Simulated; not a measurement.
# BZn2Li6, a composed functional: a self-consistent calculation at fixed positions

Program: an electronic-structure code (development build), plane waves with its own PAW datasets. The cell is a known structure type with other elements put in, then strained and with its atoms displaced. It was generated, and needn't be a real material.

## Input

Lengths are in Å, energies in eV and positions fractional. Keys for the starting density, mixing and convergence are left out.

```yaml
crystal:
  lattice:
    - [6.406084, -0.002805, 0.011544]
    - [-3.205471, 5.498407, -0.019092]
    - [0.005474, -0.007293, 3.024987]
  atoms:
    - { symbol: B, position: [0.015629, 0.007188, 0.465472] }
    - { symbol: Zn, position: [0.266274, 0.665415, 0.049878] }
    - { symbol: Zn, position: [0.667752, 0.354143, 0.080475] }
    - { symbol: Li, position: [0.60607, 0.987109, 0.518664] }
    - { symbol: Li, position: [0.411057, 0.427913, 0.456987] }
    - { symbol: Li, position: [0.004671, 0.664734, 0.477503] }
    - { symbol: Li, position: [0.229104, 0.009634, 0.046418] }
    - { symbol: Li, position: [0.761146, 0.746977, 0.907873] }
    - { symbol: Li, position: [0.029467, 0.244918, 0.96249] }
kpoints:
  mp_grid: { grid: [3, 4, 6], shift: [0.0, 0.5, 0.5] }
magnetization:
  spin_polarized: false
scf:
  occupations: { method: fermi_dirac, width: 0.0772 }
  lower_state_search: "off"
hamiltonian:
  pseudopotentials: { kind: paw }
  xc: { exchange: slater, correlation: lda }
basis:
  ecutwfc: 420
```

## Result

- Free energy: -7849.5177 eV per cell, -872.1686 eV per atom (its zero depends on the PAW datasets)
- Energy extrapolated to zero smearing: -7849.4884 eV per cell
- Valence electrons: 45
- k-points at the start of the run: 36
- Spin: not polarised

Electrons near each atom are the smooth valence density's integral over a sphere (radii in Å: B 1.15, Zn 1.40, Li 1.40). The spheres may overlap, only waves up to 11 Å⁻¹ are summed, and the values aren't ionic charges.

| Atom | Electrons |
|---|---|
| B 1 | 2.53 |
| Zn 2 | 11.34 |
| Zn 3 | 11.28 |
| Li 4 | 2.87 |
| Li 5 | 3.07 |
| Li 6 | 3.48 |
| Li 7 | 3.54 |
| Li 8 | 3.22 |
| Li 9 | 3.26 |

Long-wave Fourier components of the smooth valence density, as its integral over the cell times exp(-iG·r), in electrons:

| h k l | d, Å | Re | Im |
|---|---|---|---|
| 1 -1 0 | 5.537 | -7.37 | -4.08 |
| 1 0 0 | 5.533 | -2.43 | -1.92 |
| 0 1 0 | 5.497 | -7.88 | 1.75 |
| 2 -1 0 | 3.203 | 12.9 | 5.66 |
| 1 -2 0 | 3.182 | 12.3 | 6.10 |
| 1 1 0 | 3.180 | 14.4 | 2.84 |
| 0 0 1 | 3.025 | 13.7 | -6.72 |
| 2 -2 0 | 2.768 | -2.44 | -2.09 |
| 2 0 0 | 2.766 | -9.63 | -6.63 |
| 0 2 0 | 2.748 | -4.61 | 0.37 |
| 1 -1 1 | 2.661 | -10.2 | 1.79 |
| 0 1 -1 | 2.656 | -5.09 | -3.72 |
| 1 0 1 | 2.655 | -3.03 | 0.31 |
| 1 0 -1 | 2.653 | -1.22 | -4.24 |

This state isn't known to be the ground state.
